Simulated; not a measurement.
# Sc3Ag3Sn3, PBE: a self-consistent calculation at fixed positions

Program: an electronic-structure code (development build), plane waves with its own PAW datasets. The cell matches entry 4307156 of the Crystallography Open Database, at 0.974 times its volume per atom.

## Input

Lengths are in Å, energies in eV and positions fractional. Keys for the starting density, mixing and convergence are left out.

```yaml
crystal:
  lattice:
    - [3.510008, 6.07951, 0.0]
    - [-3.510008, 6.07951, 0.0]
    - [0.0, 0.0, 4.301024]
  atoms:
    - { symbol: Sc, position: [0.5618, 0.4382, 0.5] }
    - { symbol: Sc, position: [0.4382, 0.0, 0.5] }
    - { symbol: Sc, position: [0.0, 0.5618, 0.5] }
    - { symbol: Ag, position: [0.2434, 0.7566, 0.0] }
    - { symbol: Ag, position: [0.7566, 0.0, 0.0] }
    - { symbol: Ag, position: [0.0, 0.2434, 0.0] }
    - { symbol: Sn, position: [0.6667, 0.6666, 0.0] }
    - { symbol: Sn, position: [0.3333, 0.3334, 0.0] }
    - { symbol: Sn, position: [0.0, 0.0, 0.5] }
kpoints:
  mp_grid: { grid: [3, 3, 4], shift: [0.0, 0.0, 0.0] }
magnetization:
  spin_polarized: false
scf:
  occupations: { method: fermi_dirac }
  lower_state_search: "off"
hamiltonian:
  pseudopotentials: { kind: paw }
  xc: pbe
basis:
  ecutwfc: 420
```

## Result

- Free energy: -47255.7167 eV per cell, -5250.6352 eV per atom (its zero depends on the PAW datasets)
- Energy extrapolated to zero smearing: -47255.6732 eV per cell
- Valence electrons: 132
- k-points at the start of the run: 12
- Spin: not polarised

Electrons near each atom are the smooth valence density's integral over a sphere (radii in Å: Sc 1.40, Ag 1.40, Sn 1.40). The spheres may overlap, only waves up to 11 Å⁻¹ are summed, and the values aren't ionic charges.

| Atom | Electrons |
|---|---|
| Sc 1 | 9.47 |
| Sc 2 | 9.47 |
| Sc 3 | 9.47 |
| Ag 4 | 18.25 |
| Ag 5 | 18.25 |
| Ag 6 | 18.25 |
| Sn 7 | 12.55 |
| Sn 8 | 12.55 |
| Sn 9 | 12.47 |

Long-wave Fourier components of the smooth valence density, as its integral over the cell times exp(-iG·r), in electrons:

| h k l | d, Å | Re | Im |
|---|---|---|---|
| 0 1 0 | 6.080 | 10.5 | 0.00 |
| 1 0 0 | 6.080 | 10.5 | 0.00 |
| 1 1 0 | 6.080 | 10.5 | 0.00 |
| 0 0 1 | 4.301 | 32.4 | 0.00 |
| 0 1 1 | 3.511 | 2.65 | 0.00 |
| 0 1 -1 | 3.511 | 2.65 | 0.00 |
| 1 0 1 | 3.511 | 2.66 | 0.00 |
| 1 0 -1 | 3.511 | 2.66 | 0.00 |
| 1 1 1 | 3.511 | 2.66 | 0.00 |
| 1 1 -1 | 3.511 | 2.66 | 0.00 |
| 1 -1 0 | 3.510 | 6.99 | 16.4 |
| 1 2 0 | 3.510 | 6.99 | 16.4 |
| 2 1 0 | 3.510 | 6.99 | -16.4 |
| 0 2 0 | 3.040 | 2.68 | 0.00 |

This state isn't known to be the ground state.
